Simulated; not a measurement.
# Sn4O2Be4, a composed functional: a self-consistent calculation at fixed positions

Program: an electronic-structure code (development build), plane waves with its own PAW datasets. The cell is a known structure type with other elements put in, at an estimated volume, with no exact symmetry. It was generated, and needn't be a real material.

## Input

Lengths are in Å, energies in eV and positions fractional. Keys for the starting density, mixing and convergence are left out.

```yaml
crystal:
  lattice:
    - [3.99928047, 0.00969184, -0.02226674]
    - [0.00969184, 3.99590745, -0.03067093]
    - [-0.05494609, -0.07568425, 9.51534763]
  atoms:
    - { symbol: Sn, position: [0.252966, 0.230939, 0.372103] }
    - { symbol: Sn, position: [0.771928, 0.748896, 0.61776] }
    - { symbol: O, position: [0.25686, 0.225009, 0.74958] }
    - { symbol: O, position: [0.730708, 0.763184, 0.237486] }
    - { symbol: Be, position: [0.196654, 0.248686, 0.111285] }
    - { symbol: Be, position: [0.765875, 0.744357, 0.903779] }
    - { symbol: Sn, position: [0.812945, 0.184313, 0.964565] }
    - { symbol: Sn, position: [0.201017, 0.723058, 0.017534] }
    - { symbol: Be, position: [0.788794, 0.302468, 0.496551] }
    - { symbol: Be, position: [0.251696, 0.707795, 0.506283] }
kpoints:
  mp_grid: { grid: [5, 5, 2], shift: [0.5, 0.0, 0.5] }
magnetization:
  spin_polarized: false
scf:
  occupations: { method: gaussian, width: 0.0427 }
  lower_state_search: "off"
hamiltonian:
  pseudopotentials: { kind: paw }
  xc: { exchange: { rpw86: 0.9, b88: 0.1 }, correlation: pbe }
basis:
  ecutwfc: 420
```

## Result

- Free energy: -25786.9793 eV per cell, -2578.6979 eV per atom (its zero depends on the PAW datasets)
- Energy extrapolated to zero smearing: -25786.9760 eV per cell
- Valence electrons: 76
- k-points at the start of the run: 25
- Spin: not polarised

Electrons near each atom are the smooth valence density's integral over a sphere (radii in Å: Sn 1.40, O 0.95, Be 1.31). The spheres may overlap, only waves up to 11 Å⁻¹ are summed, and the values aren't ionic charges.

| Atom | Electrons |
|---|---|
| Sn 1 | 12.42 |
| Sn 2 | 12.48 |
| O 3 | 5.34 |
| O 4 | 5.33 |
| Be 5 | 2.57 |
| Be 6 | 3.14 |
| Sn 7 | 12.94 |
| Sn 8 | 12.87 |
| Be 9 | 2.27 |
| Be 10 | 2.22 |

Long-wave Fourier components of the smooth valence density, as its integral over the cell times exp(-iG·r), in electrons:

| h k l | d, Å | Re | Im |
|---|---|---|---|
| 0 0 1 | 9.514 | 6.72 | 0.77 |
| 0 0 2 | 4.757 | 13.4 | 1.39 |
| 1 0 0 | 3.999 | 7.93 | -0.42 |
| 0 1 0 | 3.995 | 4.03 | 0.90 |
| 0 1 -1 | 3.704 | 3.46 | 0.31 |
| 1 0 -1 | 3.702 | 12.8 | -2.00 |
| 1 0 1 | 3.672 | -1.46 | 1.45 |
| 0 1 1 | 3.663 | 0.53 | 1.38 |
| 0 0 3 | 3.171 | 23.3 | 3.67 |
| 0 1 -2 | 3.083 | -21.0 | -0.41 |
| 1 0 -2 | 3.078 | -4.25 | 0.98 |
| 1 0 2 | 3.044 | 17.1 | -0.02 |
| 0 1 2 | 3.036 | 21.0 | 5.10 |
| 1 1 0 | 2.833 | -9.55 | 3.04 |

This state isn't known to be the ground state.
